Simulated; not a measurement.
# CsTa3O10Ca2, r2SCAN: a self-consistent calculation at fixed positions

Program: an electronic-structure code (development build), plane waves with its own PAW datasets. The cell is strained, with displaced atoms. It was generated, and needn't be a real material.

## Input

Lengths are in Å, energies in eV and positions fractional. Keys for the starting density, mixing and convergence are left out.

```yaml
crystal:
  lattice:
    - [3.86235921, 0.03423189, -0.03426467]
    - [0.03423189, 3.83612093, 0.02218204]
    - [-0.13519916, 0.08752435, 15.40193287]
  atoms:
    - { symbol: Cs, position: [0.49993289, 0.50241775, 0.49852035] }
    - { symbol: Ta, position: [0.99216357, 0.00231188, 0.00500798] }
    - { symbol: Ta, position: [0.980155, 0.98108716, 0.2754197] }
    - { symbol: Ta, position: [0.00554189, 0.00837408, 0.72398758] }
    - { symbol: O, position: [0.98155135, 0.50241146, 0.25362032] }
    - { symbol: O, position: [0.50674196, 0.00726208, 0.25120587] }
    - { symbol: O, position: [0.99120661, 0.51897072, 0.7448937] }
    - { symbol: O, position: [0.50669361, 0.99145018, 0.74596281] }
    - { symbol: O, position: [0.01533335, 0.9891926, 0.12417235] }
    - { symbol: O, position: [0.99051166, 0.00091401, 0.88119054] }
    - { symbol: O, position: [0.01203503, 0.98076792, 0.39569987] }
    - { symbol: O, position: [0.98723889, 0.97859633, 0.61097819] }
    - { symbol: Ca, position: [0.51935968, 0.50747248, 0.14588472] }
    - { symbol: Ca, position: [0.48888942, 0.5158984, 0.85257927] }
    - { symbol: O, position: [0.00189854, 0.48136695, 0.99754167] }
    - { symbol: O, position: [0.51743378, 0.98753824, 0.00218094] }
kpoints:
  mp_grid: { grid: [5, 5, 2], shift: [0.5, 0.5, 0.0] }
magnetization:
  spin_polarized: false
scf:
  occupations: { method: fermi_dirac }
  lower_state_search: "off"
hamiltonian:
  pseudopotentials: { kind: paw }
  xc: r2scan
basis:
  ecutwfc: 500
```

## Result

- Free energy: -44871.0715 eV per cell, -2804.4420 eV per atom (its zero depends on the PAW datasets)
- Energy extrapolated to zero smearing: -44871.0715 eV per cell
- Valence electrons: 128
- k-points at the start of the run: 26
- Spin: not polarised

Electrons near each atom are the smooth valence density's integral over a sphere (radii in Å: Cs 1.40, Ta 1.40, O 0.95, Ca 1.40). The spheres may overlap, only waves up to 11 Å⁻¹ are summed, and the values aren't ionic charges.

| Atom | Electrons |
|---|---|
| Cs 1 | 6.69 |
| Ta 2 | 12.76 |
| Ta 3 | 12.17 |
| Ta 4 | 12.38 |
| O 5 | 5.90 |
| O 6 | 5.88 |
| O 7 | 5.89 |
| O 8 | 5.87 |
| O 9 | 5.86 |
| O 10 | 5.80 |
| O 11 | 5.69 |
| O 12 | 5.80 |
| Ca 13 | 8.38 |
| Ca 14 | 8.36 |
| O 15 | 5.92 |
| O 16 | 5.91 |

Long-wave Fourier components of the smooth valence density, as its integral over the cell times exp(-iG·r), in electrons:

| h k l | d, Å | Re | Im |
|---|---|---|---|
| 0 0 1 | 15.399 | 22.3 | -0.33 |
| 0 0 2 | 7.700 | -16.0 | -1.07 |
| 0 0 3 | 5.133 | 8.59 | -1.15 |
| 1 0 0 | 3.861 | 27.3 | 3.17 |
| 0 0 4 | 3.850 | 25.1 | 1.10 |
| 0 1 0 | 3.836 | 27.2 | 3.66 |
| 1 0 -1 | 3.761 | -0.36 | 0.82 |
| 0 1 1 | 3.732 | 1.65 | -0.94 |
| 1 0 1 | 3.730 | 2.70 | 0.86 |
| 0 1 -1 | 3.712 | 1.17 | -0.45 |
| 1 0 -2 | 3.477 | -5.27 | -0.83 |
| 0 1 2 | 3.449 | -4.67 | -2.42 |
| 1 0 2 | 3.427 | -3.54 | -1.42 |
| 0 1 -2 | 3.417 | -4.22 | -0.43 |

This state isn't known to be the ground state.
